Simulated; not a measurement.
# Fe2In4S8, PBE: a self-consistent calculation at fixed positions

Program: an electronic-structure code (development build), plane waves with its own PAW datasets. The cell is a slab in vacuum. It was generated, and needn't be a real material.

## Input

Lengths are in Å, energies in eV and positions fractional. Keys for the starting density, mixing and convergence are left out.

```yaml
crystal:
  lattice:
    - [7.713348, 0.0, 0.0]
    - [3.504003, 6.64733, 0.0]
    - [0.0, 0.0, 13.695916]
  atoms:
    - { symbol: Fe, position: [0.178228, 0.161164, 0.225289] }
    - { symbol: Fe, position: [0.510145, 0.492524, 0.339039] }
    - { symbol: In, position: [0.653303, 0.670136, 0.054227] }
    - { symbol: In, position: [0.168221, 0.670919, 0.044996] }
    - { symbol: In, position: [0.835958, 0.837745, 0.283248] }
    - { symbol: In, position: [0.650586, 0.160948, 0.049374] }
    - { symbol: S, position: [0.680975, 0.699852, 0.393931] }
    - { symbol: S, position: [0.522069, 0.991617, 0.158595] }
    - { symbol: S, position: [0.50085, 0.49624, 0.156459] }
    - { symbol: S, position: [0.978216, 0.52848, 0.163929] }
    - { symbol: S, position: [0.156421, 0.686717, 0.39218] }
    - { symbol: S, position: [0.994212, 0.993373, 0.164331] }
    - { symbol: S, position: [0.659398, 0.165298, 0.392896] }
    - { symbol: S, position: [0.160253, 0.184053, 0.399042] }
kpoints:
  mp_grid: { grid: [3, 3, 1], shift: [0.0, 0.5, 0.0] }
magnetization:
  spin_polarized: false
scf:
  occupations: { method: fermi_dirac }
  lower_state_search: "off"
hamiltonian:
  pseudopotentials: { kind: paw }
  xc: pbe
basis:
  ecutwfc: 420
```

## Result

- Free energy: -38564.3465 eV per cell, -2754.5962 eV per atom (its zero depends on the PAW datasets)
- Energy extrapolated to zero smearing: -38564.0076 eV per cell
- Valence electrons: 132
- k-points at the start of the run: 5
- Spin: not polarised

Electrons near each atom are the smooth valence density's integral over a sphere (radii in Å: Fe 1.40, In 1.40, S 1.32). The spheres may overlap, only waves up to 11 Å⁻¹ are summed, and the values aren't ionic charges.

| Atom | Electrons |
|---|---|
| Fe 1 | 15.14 |
| Fe 2 | 15.15 |
| In 3 | 11.39 |
| In 4 | 11.32 |
| In 5 | 11.45 |
| In 6 | 11.38 |
| S 7 | 5.08 |
| S 8 | 5.32 |
| S 9 | 5.24 |
| S 10 | 5.22 |
| S 11 | 5.00 |
| S 12 | 5.23 |
| S 13 | 5.07 |
| S 14 | 4.87 |

Long-wave Fourier components of the smooth valence density, as its integral over the cell times exp(-iG·r), in electrons:

| h k l | d, Å | Re | Im |
|---|---|---|---|
| 0 0 1 | 13.696 | 21.2 | -86.3 |
| 0 0 2 | 6.848 | -7.10 | -5.18 |
| 1 0 0 | 6.823 | -9.30 | 8.06 |
| 0 1 0 | 6.647 | -4.71 | 8.51 |
| 1 1 0 | 6.517 | 5.47 | 9.39 |
| 1 0 1 | 6.107 | 1.57 | 6.46 |
| 1 0 -1 | 6.107 | -2.15 | 1.55 |
| 0 1 1 | 5.980 | 3.26 | 6.18 |
| 0 1 -1 | 5.980 | 1.30 | 6.50 |
| 1 1 1 | 5.885 | -0.25 | 5.26 |
| 1 1 -1 | 5.885 | -2.88 | 5.61 |
| 1 0 2 | 4.833 | -11.9 | 1.65 |
| 1 0 -2 | 4.833 | -8.12 | 15.3 |
| 0 1 2 | 4.770 | -9.66 | 1.30 |

This state isn't known to be the ground state.
